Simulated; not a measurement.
# K4Ag2As2, PBEsol: a self-consistent calculation at fixed positions

Program: an electronic-structure code (development build), plane waves with its own PAW datasets. The cell is a known structure type with other elements put in, at an estimated volume. It was generated, and needn't be a real material.

## Input

Lengths are in Å, energies in eV and positions fractional. Keys for the starting density, mixing and convergence are left out.

```yaml
crystal:
  lattice:
    - [4.859785, 4.069172, 0.0]
    - [4.859785, -4.069172, 0.0]
    - [0.0, 0.0, -6.18116]
  atoms:
    - { symbol: K, position: [0.683, 0.963, 0.722] }
    - { symbol: K, position: [0.317, 0.037, 0.222] }
    - { symbol: K, position: [0.963, 0.683, 0.278] }
    - { symbol: K, position: [0.037, 0.317, 0.778] }
    - { symbol: Ag, position: [0.5052, 0.5052, 0.0] }
    - { symbol: Ag, position: [0.4948, 0.4948, 0.5] }
    - { symbol: As, position: [0.2158, 0.7842, 0.75] }
    - { symbol: As, position: [0.7842, 0.2158, 0.25] }
kpoints:
  mp_grid: { grid: [3, 3, 3], shift: [0.5, 0.5, 0.5] }
magnetization:
  spin_polarized: false
scf:
  occupations: { method: fermi_dirac }
  lower_state_search: "off"
hamiltonian:
  pseudopotentials: { kind: paw }
  xc: pbesol
basis:
  ecutwfc: 420
```

## Result

- Free energy: -30736.9815 eV per cell, -3842.1227 eV per atom (its zero depends on the PAW datasets)
- Energy extrapolated to zero smearing: -30736.9813 eV per cell
- Valence electrons: 104
- k-points at the start of the run: 8
- Spin: not polarised

Electrons near each atom are the smooth valence density's integral over a sphere (radii in Å: K 1.40, Ag 1.40, As 1.40). The spheres may overlap, only waves up to 11 Å⁻¹ are summed, and the values aren't ionic charges.

| Atom | Electrons |
|---|---|
| K 1 | 7.84 |
| K 2 | 7.84 |
| K 3 | 7.84 |
| K 4 | 7.84 |
| Ag 5 | 17.94 |
| Ag 6 | 17.94 |
| As 7 | 13.90 |
| As 8 | 13.90 |

Long-wave Fourier components of the smooth valence density, as the integral over the cell of the density times exp(-iG·r), in electrons:

| h k l | d, Å | Re | Im |
|---|---|---|---|
| 0 1 0 | 6.240 | -19.9 | 0.00 |
| 1 0 0 | 6.240 | -19.9 | 0.00 |
| 1 1 0 | 4.860 | 41.1 | 0.00 |
| 0 1 1 | 4.391 | -15.4 | -1.59 |
| 0 1 -1 | 4.391 | 15.4 | -1.59 |
| 1 0 1 | 4.391 | 15.4 | -1.59 |
| 1 0 -1 | 4.391 | -15.4 | -1.59 |
| 1 -1 0 | 4.069 | 3.41 | 0.00 |
| 1 1 1 | 3.820 | 0.00 | -5.27 |
| 1 1 -1 | 3.820 | 0.00 | -5.27 |
| 1 -1 1 | 3.399 | -12.4 | 0.00 |
| 1 -1 -1 | 3.399 | 12.4 | 0.00 |
| 0 2 0 | 3.120 | 9.61 | 0.00 |
| 2 0 0 | 3.120 | 9.61 | 0.00 |

This state isn't known to be the ground state.
